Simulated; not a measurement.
# CsCd3As3, a composed functional: a self-consistent calculation at fixed positions

Program: an electronic-structure code (development build), plane waves with its own PAW datasets. The cell is a crystal's, with a point defect. It was generated, and needn't be a real material.

## Input

Lengths are in Å, energies in eV and positions fractional. Keys for the starting density, mixing and convergence are left out.

```yaml
crystal:
  lattice:
    - [4.510418, -0.044981, -0.046227]
    - [-0.044981, 4.721496, 0.006391]
    - [-0.110836, 0.015324, 11.184147]
  atoms:
    - { symbol: Cs, position: [0.002136, 0.022868, 0.493343] }
    - { symbol: Cd, position: [0.524596, 0.027447, 0.163666] }
    - { symbol: Cd, position: [0.954776, 0.531905, 0.817543] }
    - { symbol: Cd, position: [0.487732, 0.981897, 0.823187] }
    - { symbol: As, position: [0.549003, 0.539624, 0.292451] }
    - { symbol: As, position: [0.515109, 0.519368, 0.722705] }
    - { symbol: As, position: [0.999881, 0.987817, 0.992646] }
kpoints:
  mp_grid: { grid: [4, 4, 2], shift: [0.5, 0.0, 0.0] }
magnetization:
  spin_polarized: false
scf:
  occupations: { method: fermi_dirac, width: 0.0438 }
  lower_state_search: "off"
hamiltonian:
  pseudopotentials: { kind: paw }
  xc: { exchange: rpbe, correlation: lda }
basis:
  ecutwfc: 420
```

## Result

- Free energy: -45392.3437 eV per cell, -6484.6205 eV per atom (its zero depends on the PAW datasets)
- Energy extrapolated to zero smearing: -45392.3295 eV per cell
- Valence electrons: 114
- k-points at the start of the run: 16
- Spin: not polarised

Electrons near each atom are the smooth valence density's integral over a sphere (radii in Å: Cs 1.40, Cd 1.40, As 1.40). The spheres may overlap, only waves up to 11 Å⁻¹ are summed, and the values aren't ionic charges.

| Atom | Electrons |
|---|---|
| Cs 1 | 6.71 |
| Cd 2 | 18.63 |
| Cd 3 | 18.94 |
| Cd 4 | 18.78 |
| As 5 | 13.81 |
| As 6 | 14.40 |
| As 7 | 13.86 |

Long-wave Fourier components of the smooth valence density, as its integral over the cell times exp(-iG·r), in electrons:

| h k l | d, Å | Re | Im |
|---|---|---|---|
| 0 0 1 | 11.182 | 26.6 | 18.9 |
| 0 0 2 | 5.591 | -34.8 | 15.6 |
| 0 1 0 | 4.721 | 9.75 | 7.19 |
| 1 0 0 | 4.509 | -23.5 | 10.8 |
| 0 1 1 | 4.353 | 15.6 | -12.7 |
| 0 1 -1 | 4.345 | 26.9 | 15.2 |
| 1 0 -1 | 4.211 | 1.81 | -11.4 |
| 1 0 1 | 4.153 | 4.88 | 14.2 |
| 0 0 3 | 3.728 | -23.8 | -9.21 |
| 0 1 2 | 3.611 | 22.0 | -17.7 |
| 0 1 -2 | 3.603 | 35.7 | 7.33 |
| 1 0 -2 | 3.545 | 42.6 | -18.7 |
| 1 0 2 | 3.476 | 39.0 | 4.50 |
| 1 -1 0 | 3.293 | -5.50 | -7.06 |

This state isn't known to be the ground state.
